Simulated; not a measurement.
# Mo2As4, r2SCAN: a self-consistent calculation at fixed positions

Program: an electronic-structure code (development build), plane waves with its own PAW datasets. The cell is strained, with displaced atoms. It was generated, and needn't be a real material.

## Input

Lengths are in Å, energies in eV and positions fractional. Keys for the starting density, mixing and convergence are left out.

```yaml
crystal:
  lattice:
    - [0.007177, 3.265417, 0.00117]
    - [4.495565, -1.622849, 0.007306]
    - [-0.753005, 1.62869, -6.727903]
  atoms:
    - { symbol: Mo, position: [0.801542, 0.35963, 0.682716] }
    - { symbol: Mo, position: [0.224151, 0.619994, 0.323205] }
    - { symbol: As, position: [0.18823, 0.28227, 0.958883] }
    - { symbol: As, position: [0.895252, 0.678087, 0.049382] }
    - { symbol: As, position: [0.614734, 0.806331, 0.59876] }
    - { symbol: As, position: [0.388997, 0.214099, 0.370376] }
kpoints:
  mp_grid: { grid: [6, 4, 3], shift: [0.5, 0.0, 0.5] }
magnetization:
  spin_polarized: false
scf:
  occupations: { method: fermi_dirac }
  lower_state_search: "off"
hamiltonian:
  pseudopotentials: { kind: paw }
  xc: r2scan
basis:
  ecutwfc: 500
```

## Result

- Free energy: -29392.9685 eV per cell, -4898.8281 eV per atom (its zero depends on the PAW datasets)
- Energy extrapolated to zero smearing: -29392.9256 eV per cell
- Valence electrons: 88
- k-points at the start of the run: 36
- Spin: not polarised

Electrons near each atom are the smooth valence density's integral over a sphere (radii in Å: Mo 1.40, As 1.40). The spheres may overlap, only waves up to 11 Å⁻¹ are summed, and the values aren't ionic charges.

| Atom | Electrons |
|---|---|
| Mo 1 | 12.90 |
| Mo 2 | 13.17 |
| As 3 | 14.45 |
| As 4 | 14.46 |
| As 5 | 14.47 |
| As 6 | 14.50 |

Long-wave Fourier components of the smooth valence density, as the integral over the cell of the density times exp(-iG·r), in electrons:

| h k l | d, Å | Re | Im |
|---|---|---|---|
| 0 0 1 | 6.727 | -4.80 | -2.46 |
| 0 1 0 | 4.470 | -15.1 | -2.34 |
| 0 1 -1 | 3.935 | -10.8 | -4.17 |
| 0 1 1 | 3.542 | -2.48 | 0.11 |
| 0 0 2 | 3.364 | 9.98 | 0.05 |
| 1 0 0 | 3.021 | 0.15 | -3.33 |
| 1 -1 1 | 3.012 | 0.09 | -7.25 |
| 1 0 1 | 2.969 | 3.30 | -2.83 |
| 1 -1 0 | 2.962 | 5.29 | -1.80 |
| 0 1 -2 | 2.847 | -17.5 | 3.40 |
| 1 0 -1 | 2.582 | 34.4 | -4.03 |
| 1 -1 2 | 2.576 | 19.4 | 3.62 |
| 0 1 2 | 2.552 | 20.2 | 2.52 |
| 1 0 2 | 2.489 | 32.4 | -4.25 |

This state isn't known to be the ground state.
